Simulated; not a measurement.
# Yb2As2, PBEsol: a self-consistent calculation at fixed positions

Program: an electronic-structure code (development build), plane waves with its own PAW datasets. The cell is strained, with displaced atoms. It was generated, and needn't be a real material.

## Input

Lengths are in Å, energies in eV and positions fractional. Keys for the starting density, mixing and convergence are left out.

```yaml
crystal:
  lattice:
    - [-2.711431, 6.261222, 3.006556]
    - [2.652974, 0.003127, 2.941845]
    - [2.684785, 3.13163, -0.028685]
  atoms:
    - { symbol: Yb, position: [0.998529, 0.987748, 0.982215], spin: 1, spin_axis: [1.0, 0.0, 0.0] }
    - { symbol: Yb, position: [0.497369, 0.491552, 0.016462], spin: 1, spin_axis: [-0.5, 0.86602, 0.0] }
    - { symbol: As, position: [0.247043, 0.741461, 0.509856] }
    - { symbol: As, position: [0.757763, 0.270903, 0.474634] }
kpoints:
  mp_grid: { grid: [3, 5, 5], shift: [0.0, 0.5, 0.5] }
magnetization:
  noncollinear: true
  spin_orbit: false
scf:
  occupations: { method: gaussian, width: 0.0117 }
hamiltonian:
  pseudopotentials: { kind: paw }
  xc: pbesol
basis:
  ecutwfc: 420
```

## Result

- Free energy: -36983.0928 eV per cell, -9245.7732 eV per atom (its zero depends on the PAW datasets)
- Energy extrapolated to zero smearing: -36983.0926 eV per cell
- Valence electrons: 78
- k-points at the start of the run: 38
- Spin: spinor wavefunctions
- Total spin moment of the cell: about (0.2, 0.5, 0.0) μB

Electrons near each atom are the smooth valence density's integral over a sphere (radii in Å: Yb 1.40, As 1.40). The spheres may overlap, only waves up to 11 Å⁻¹ are summed, and the values aren't ionic charges. The spin moments are the program's own, under a smooth weight round each atom that overlaps its neighbours', so an atom can show some of a neighbour's spin and they needn't add up to the total.

| Atom | Electrons | Spin moment (x, y, z), μB |
|---|---|---|
| Yb 1 | 22.08 | 0.08, 0.17, 0.00 |
| Yb 2 | 22.03 | 0.08, 0.18, 0.00 |
| As 3 | 14.20 | 0.01, 0.03, 0.00 |
| As 4 | 14.15 | 0.01, 0.02, 0.00 |

Long-wave Fourier components of the smooth valence density, as its integral over the cell times exp(-iG·r), in electrons:

| h k l | d, Å | Re | Im |
|---|---|---|---|
| 1 0 0 | 6.774 | 0.94 | -0.18 |
| 1 0 1 | 3.705 | 1.71 | 3.87 |
| 0 1 0 | 3.539 | -2.10 | 0.51 |
| 2 0 0 | 3.387 | 13.3 | 1.56 |
| 0 0 1 | 3.386 | 13.2 | -0.92 |
| 1 1 1 | 3.337 | 12.8 | 2.95 |
| 1 -1 0 | 3.333 | 13.1 | -2.33 |
| 0 1 1 | 3.287 | -0.68 | 4.11 |
| 2 0 1 | 3.130 | 54.2 | 1.39 |
| 1 1 0 | 2.972 | 52.4 | 1.46 |
| 2 1 1 | 2.767 | -1.27 | 3.52 |
| 1 -1 -1 | 2.683 | 48.6 | -2.15 |
| 2 -1 0 | 2.637 | 0.43 | -0.58 |
| 1 0 -1 | 2.625 | -2.60 | -3.18 |

This state isn't known to be the ground state.
